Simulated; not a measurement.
# NiO3La, PBE +U with spin-orbit coupling: a self-consistent calculation at fixed positions

Program: an electronic-structure code (development build), plane waves with its own PAW datasets. The cell is a known structure type with other elements put in, then strained and with its atoms displaced. It was generated, and needn't be a real material.

## Input

Lengths are in Å, energies in eV and positions fractional. Keys for the starting density, mixing and convergence are left out.

```yaml
crystal:
  lattice:
    - [3.903695, -0.004318, -0.008942]
    - [-0.004318, 3.90978, 0.005389]
    - [-0.008942, 0.005389, 3.91286]
  atoms:
    - { symbol: Ni, position: [0.510438, 0.519831, 0.521663], spin: 2, spin_axis: [-0.85105, 0.46997, -0.23419] }
    - { symbol: O, position: [0.508589, 0.463214, 0.00928] }
    - { symbol: O, position: [0.000489, 0.491943, 0.486052] }
    - { symbol: O, position: [0.454583, 0.052603, 0.49701] }
    - { symbol: La, position: [0.98904, 0.93887, 0.010624] }
kpoints:
  mp_grid: { grid: [5, 5, 5], shift: [0.0, 0.5, 0.5] }
magnetization:
  noncollinear: true
  spin_orbit: true
scf:
  occupations: { method: fermi_dirac, width: 0.1294 }
hamiltonian:
  pseudopotentials: { kind: paw_fr }
  xc: pbe
  hubbard:
    projectors: all-electron-ortho-atomic
    sites: [{ species: Ni, l: d, u_eff: 3.57 }]
basis:
  ecutwfc: 420
```

## Result

- Free energy: -13798.8003 eV per cell, -2759.7601 eV per atom (its zero depends on the PAW datasets)
- Energy extrapolated to zero smearing: -13798.7805 eV per cell
- Valence electrons: 47
- k-points at the start of the run: 125
- Spin: spinor wavefunctions
- Total spin moment of the cell: about (-0.8, 0.5, -0.2) μB

Electrons near each atom are the smooth valence density's integral over a sphere (radii in Å: Ni 1.38, O 0.95, La 1.40). The spheres may overlap, only waves up to 11 Å⁻¹ are summed, and the values aren't ionic charges. The spin moments are the program's own, under a smooth weight round each atom that overlaps its neighbours', so an atom can show some of a neighbour's spin and they needn't add up to the total.

| Atom | Electrons | Spin moment (x, y, z), μB |
|---|---|---|
| Ni 1 | 18.42 | -0.94, 0.52, -0.26 |
| O 2 | 5.64 | -0.02, 0.01, -0.01 |
| O 3 | 5.65 | -0.03, 0.02, -0.01 |
| O 4 | 5.64 | -0.03, 0.02, -0.01 |
| La 5 | 8.11 | 0.00, 0.00, 0.00 |

Eigenvalues of the Hubbard occupation matrices (spin and orbital together):

- Ni 1 3d: 0.28 0.30 0.85 0.86 0.99 0.99 0.99 0.99 0.99 0.99

Long-wave Fourier components of the smooth valence density, as the integral over the cell of the density times exp(-iG·r), in electrons:

| h k l | d, Å | Re | Im |
|---|---|---|---|
| 0 0 1 | 3.913 | -14.1 | 0.79 |
| 0 1 0 | 3.910 | -14.7 | 0.94 |
| 1 0 0 | 3.904 | -14.0 | 0.19 |
| 1 0 -1 | 2.770 | 11.9 | 2.88 |
| 0 1 1 | 2.769 | 11.7 | -1.11 |
| 1 -1 0 | 2.765 | 12.5 | -3.76 |
| 0 1 -1 | 2.762 | 12.1 | 1.73 |
| 1 1 0 | 2.759 | 11.4 | -0.22 |
| 1 0 1 | 2.757 | 11.6 | -1.21 |
| 1 -1 -1 | 2.264 | 0.70 | -2.08 |
| 1 1 -1 | 2.256 | 0.86 | 2.15 |
| 1 1 1 | 2.254 | 1.61 | 5.31 |
| 1 -1 1 | 2.253 | 0.23 | 1.12 |
| 0 0 2 | 1.956 | 19.8 | -2.66 |

This state isn't known to be the ground state.
